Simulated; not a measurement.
# Mn2La2Hg4, a composed functional: a self-consistent calculation at fixed positions

Program: an electronic-structure code (development build), plane waves with its own PAW datasets. The cell is a known structure type with other elements put in, then strained and with its atoms displaced. It was generated, and needn't be a real material.

## Input

Lengths are in Å, energies in eV and positions fractional. Keys for the starting density, mixing and convergence are left out.

```yaml
crystal:
  lattice:
    - [0.003974, 4.28451, 0.021454]
    - [4.290297, 0.003974, 0.00474]
    - [2.135166, 2.090068, -10.778076]
  atoms:
    - { symbol: Mn, position: [0.753433, 0.222273, 0.499028] }
    - { symbol: Mn, position: [0.286443, 0.736485, 0.501317] }
    - { symbol: La, position: [0.128412, 0.988303, 0.764055] }
    - { symbol: La, position: [0.867851, 0.944134, 0.232721] }
    - { symbol: Hg, position: [0.313034, 0.330234, 0.350069] }
    - { symbol: Hg, position: [0.716865, 0.652413, 0.644707] }
    - { symbol: Hg, position: [0.570917, 0.986893, 0.006541] }
    - { symbol: Hg, position: [0.958965, 0.432608, 0.008295] }
kpoints:
  mp_grid: { grid: [4, 4, 2], shift: [0.5, 0.5, 0.0] }
magnetization:
  spin_polarized: false
scf:
  occupations: { method: methfessel_paxton, width: 0.0212 }
  lower_state_search: "off"
hamiltonian:
  pseudopotentials: { kind: paw }
  xc: { exchange: rpbe, correlation: pbe }
basis:
  ecutwfc: 420
```

## Result

- Free energy: -75635.0059 eV per cell, -9454.3757 eV per atom (its zero depends on the PAW datasets)
- Energy extrapolated to zero smearing: -75635.0057 eV per cell
- Valence electrons: 132
- k-points at the start of the run: 16
- Spin: not polarised

Electrons near each atom are the smooth valence density's integral over a sphere (radii in Å: Mn 1.40, La 1.40, Hg 1.40). The spheres may overlap, only waves up to 11 Å⁻¹ are summed, and the values aren't ionic charges.

| Atom | Electrons |
|---|---|
| Mn 1 | 14.26 |
| Mn 2 | 14.27 |
| La 3 | 8.20 |
| La 4 | 8.22 |
| Hg 5 | 18.79 |
| Hg 6 | 18.84 |
| Hg 7 | 18.73 |
| Hg 8 | 18.74 |

Long-wave Fourier components of the smooth valence density, as its integral over the cell times exp(-iG·r), in electrons:

| h k l | d, Å | Re | Im |
|---|---|---|---|
| 0 0 1 | 10.791 | -11.9 | -2.13 |
| 0 0 2 | 5.395 | 35.9 | -3.89 |
| 1 0 0 | 4.210 | -2.27 | 11.9 |
| 0 1 0 | 4.210 | -2.00 | -3.26 |
| 0 1 1 | 4.206 | -8.59 | -5.33 |
| 1 0 1 | 4.194 | -4.11 | 11.7 |
| 1 0 -1 | 3.697 | 22.7 | 6.83 |
| 0 1 -1 | 3.688 | 29.0 | -3.96 |
| 0 1 2 | 3.681 | 20.0 | -4.28 |
| 1 0 2 | 3.665 | 22.2 | 7.83 |
| 0 0 3 | 3.597 | 29.0 | -2.72 |
| 1 0 -2 | 3.056 | -29.3 | 11.9 |
| 0 1 -2 | 3.046 | -22.6 | -6.12 |
| 0 1 3 | 3.039 | -24.1 | -6.86 |

This state isn't known to be the ground state.
